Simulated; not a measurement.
# Ti4O6, PBE0: a self-consistent calculation at fixed positions

Program: an electronic-structure code (development build), plane waves with its own PAW datasets. The cell is strained, with displaced atoms. It was generated, and needn't be a real material.

## Input

Lengths are in Å, energies in eV and positions fractional. Keys for the starting density, mixing and convergence are left out.

```yaml
crystal:
  lattice:
    - [5.48613403, -0.10688239, 0.05264976]
    - [2.91213753, 4.47992959, 0.10249386]
    - [3.01118757, 1.6154095, 4.4129059]
  atoms:
    - { symbol: Ti, position: [0.10063976, 0.09147789, 0.10420442] }
    - { symbol: Ti, position: [0.40569832, 0.39563431, 0.39088386] }
    - { symbol: Ti, position: [0.90390914, 0.89875869, 0.89153428] }
    - { symbol: Ti, position: [0.58188428, 0.60150788, 0.59393658] }
    - { symbol: O, position: [0.68849083, 0.78980806, 0.2559932] }
    - { symbol: O, position: [0.24917442, 0.69684932, 0.79910768] }
    - { symbol: O, position: [0.80130954, 0.2277745, 0.70612662] }
    - { symbol: O, position: [0.29163533, 0.20531853, 0.7379682] }
    - { symbol: O, position: [0.75781647, 0.30431066, 0.20651793] }
    - { symbol: O, position: [0.20082961, 0.74250638, 0.29654106] }
kpoints:
  mp_grid: { grid: [3, 3, 3], shift: [0, 0, 0] }
magnetization:
  spin_polarized: false
scf:
  occupations: { method: fermi_dirac }
hamiltonian:
  pseudopotentials: { kind: paw }
  xc: pbe0
basis:
  ecutwfc: 420
```

## Result

The hybrid ran on the mesh above. Its free energy and density were then corrected to a 4×4×4 mesh, by adding the change that a PBE run showed between the two meshes.

- Free energy: -13388.9376 eV per cell, -1338.8938 eV per atom (its zero depends on the PAW datasets)
- Valence electrons: 84
- k-points at the start of the run: 14
- Spin: not polarised

Electrons near each atom are the smooth valence density's integral over a sphere (radii in Å: Ti 1.40, O 0.95). The spheres may overlap, only waves up to 11 Å⁻¹ are summed, and the values aren't ionic charges.

| Atom | Electrons |
|---|---|
| Ti 1 | 15.03 |
| Ti 2 | 15.38 |
| Ti 3 | 15.45 |
| Ti 4 | 15.24 |
| O 5 | 6.33 |
| O 6 | 6.40 |
| O 7 | 6.46 |
| O 8 | 6.27 |
| O 9 | 6.31 |
| O 10 | 6.45 |

Long-wave Fourier components of the smooth valence density, as its integral over the cell times exp(-iG·r), in electrons:

| h k l | d, Å | Re | Im |
|---|---|---|---|
| 1 1 1 | 4.551 | -1.92 | 0.31 |
| 1 0 0 | 4.359 | -0.43 | -1.06 |
| 0 0 1 | 4.356 | -0.87 | -0.56 |
| 0 1 0 | 4.211 | 0.20 | 0.41 |
| 1 0 1 | 3.829 | 20.8 | 1.11 |
| 0 1 1 | 3.820 | 19.1 | 1.88 |
| 1 1 0 | 3.693 | 21.0 | 0.23 |
| 1 1 2 | 2.788 | -30.1 | -1.05 |
| 2 1 1 | 2.739 | -28.2 | -3.91 |
| 1 2 1 | 2.661 | -28.3 | -0.80 |
| 1 0 -1 | 2.649 | 17.8 | -0.75 |
| 1 -1 0 | 2.628 | 17.6 | 1.09 |
| 0 1 -1 | 2.585 | 16.8 | -0.97 |
| 2 1 2 | 2.380 | -0.92 | 1.31 |

This state isn't known to be the ground state.
